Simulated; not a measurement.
# W2BiCuN12Sr2H8, a composed functional: a self-consistent calculation at fixed positions

Program: an electronic-structure code (development build), plane waves with its own PAW datasets. The cell is a stack of two films. It was generated, and needn't be a real material.

## Input

Lengths are in Å, energies in eV and positions fractional. Keys for the starting density, mixing and convergence are left out.

```yaml
crystal:
  lattice:
    - [5.839231, 0.010056, -0.01187]
    - [-0.091962, -5.291894, 0.023109]
    - [-0.023534, -0.050172, 11.406137]
  atoms:
    - { symbol: W, position: [0.988173, 0.688829, 0.187452] }
    - { symbol: W, position: [0.353246, 0.215316, 0.171051] }
    - { symbol: Bi, position: [0.494158, 0.712266, 0.400917] }
    - { symbol: Cu, position: [0.02254, 0.221951, 0.408007] }
    - { symbol: "N", position: [0.062282, 0.406807, 0.266462] }
    - { symbol: "N", position: [0.838472, 0.826793, 0.281746] }
    - { symbol: "N", position: [0.872772, 0.549451, 0.066062] }
    - { symbol: "N", position: [0.240737, 0.498439, 0.073892] }
    - { symbol: "N", position: [0.558856, 0.083292, 0.067543] }
    - { symbol: "N", position: [0.572847, 0.307632, 0.27623] }
    - { symbol: "N", position: [0.110872, 0.028614, 0.082669] }
    - { symbol: "N", position: [0.269296, 0.893424, 0.252927] }
    - { symbol: Sr, position: [0.793492, 0.218629, 0.859116] }
    - { symbol: Sr, position: [0.781076, 0.736314, 0.605238] }
    - { symbol: "N", position: [0.784836, 0.2118, 0.640017] }
    - { symbol: "N", position: [0.248436, 0.24454, 0.845966] }
    - { symbol: "N", position: [0.805702, 0.749091, 0.844819] }
    - { symbol: "N", position: [0.261456, 0.725435, 0.610317] }
    - { symbol: H, position: [0.266373, 0.902448, 0.666808] }
    - { symbol: H, position: [0.622605, 0.722751, 0.909046] }
    - { symbol: H, position: [0.275461, 0.589672, 0.668898] }
    - { symbol: H, position: [0.931818, 0.75292, 0.901907] }
    - { symbol: H, position: [0.257207, 0.096421, 0.810678] }
    - { symbol: H, position: [0.62508, 0.241206, 0.571911] }
    - { symbol: H, position: [0.270078, 0.378347, 0.8085] }
    - { symbol: H, position: [0.917494, 0.218515, 0.586489] }
kpoints:
  mp_grid: { grid: [3, 4, 2], shift: [0.5, 0.5, 0.0] }
magnetization:
  spin_polarized: false
scf:
  occupations: { method: fermi_dirac, width: 0.0431 }
  lower_state_search: "off"
hamiltonian:
  pseudopotentials: { kind: paw }
  xc: { exchange: { rpbe: 0.62, b88: 0.38 }, correlation: lyp }
basis:
  ecutwfc: 420
```

## Result

- Free energy: -51672.2599 eV per cell, -1987.3946 eV per atom (its zero depends on the PAW datasets)
- Energy extrapolated to zero smearing: -51672.2146 eV per cell
- Valence electrons: 150
- k-points at the start of the run: 12
- Spin: not polarised

Electrons near each atom are the smooth valence density's integral over a sphere (radii in Å: W 1.40, Bi 1.40, Cu 1.40, N 1.02, Sr 1.40, H 0.66). The spheres may overlap, only waves up to 11 Å⁻¹ are summed, and the values aren't ionic charges.

| Atom | Electrons |
|---|---|
| W 1 | 14.75 |
| W 2 | 13.64 |
| Bi 3 | 12.66 |
| Cu 4 | 18.31 |
| N 5 | 5.01 |
| N 6 | 5.33 |
| N 7 | 4.89 |
| N 8 | 4.58 |
| N 9 | 4.64 |
| N 10 | 4.76 |
| N 11 | 4.58 |
| N 12 | 4.84 |
| Sr 13 | 8.05 |
| Sr 14 | 8.09 |
| N 15 | 5.11 |
| N 16 | 5.50 |
| N 17 | 5.04 |
| N 18 | 5.12 |
| H 19 | 0.78 |
| H 20 | 0.61 |
| H 21 | 1.05 |
| H 22 | 1.04 |
| H 23 | 1.26 |
| H 24 | 0.70 |
| H 25 | 1.40 |
| H 26 | 1.04 |

Long-wave Fourier components of the smooth valence density, as its integral over the cell times exp(-iG·r), in electrons:

| h k l | d, Å | Re | Im |
|---|---|---|---|
| 0 0 1 | 11.406 | -3.46 | -36.9 |
| 1 0 0 | 5.838 | 20.1 | -0.68 |
| 0 0 2 | 5.703 | -13.4 | -0.28 |
| 0 1 0 | 5.292 | -0.21 | -7.69 |
| 1 0 -1 | 5.205 | 17.5 | 0.86 |
| 1 0 1 | 5.189 | -19.5 | -10.6 |
| 0 1 1 | 4.816 | -1.84 | -3.79 |
| 0 1 -1 | 4.784 | 1.79 | -8.65 |
| 1 0 -2 | 4.088 | 5.23 | 0.76 |
| 1 0 2 | 4.072 | -8.77 | 6.46 |
| 1 -1 0 | 3.958 | 7.12 | 5.34 |
| 0 1 2 | 3.896 | 13.7 | 0.95 |
| 1 1 0 | 3.884 | -13.6 | -7.43 |
| 0 1 -2 | 3.862 | -13.6 | -3.25 |

This state isn't known to be the ground state.
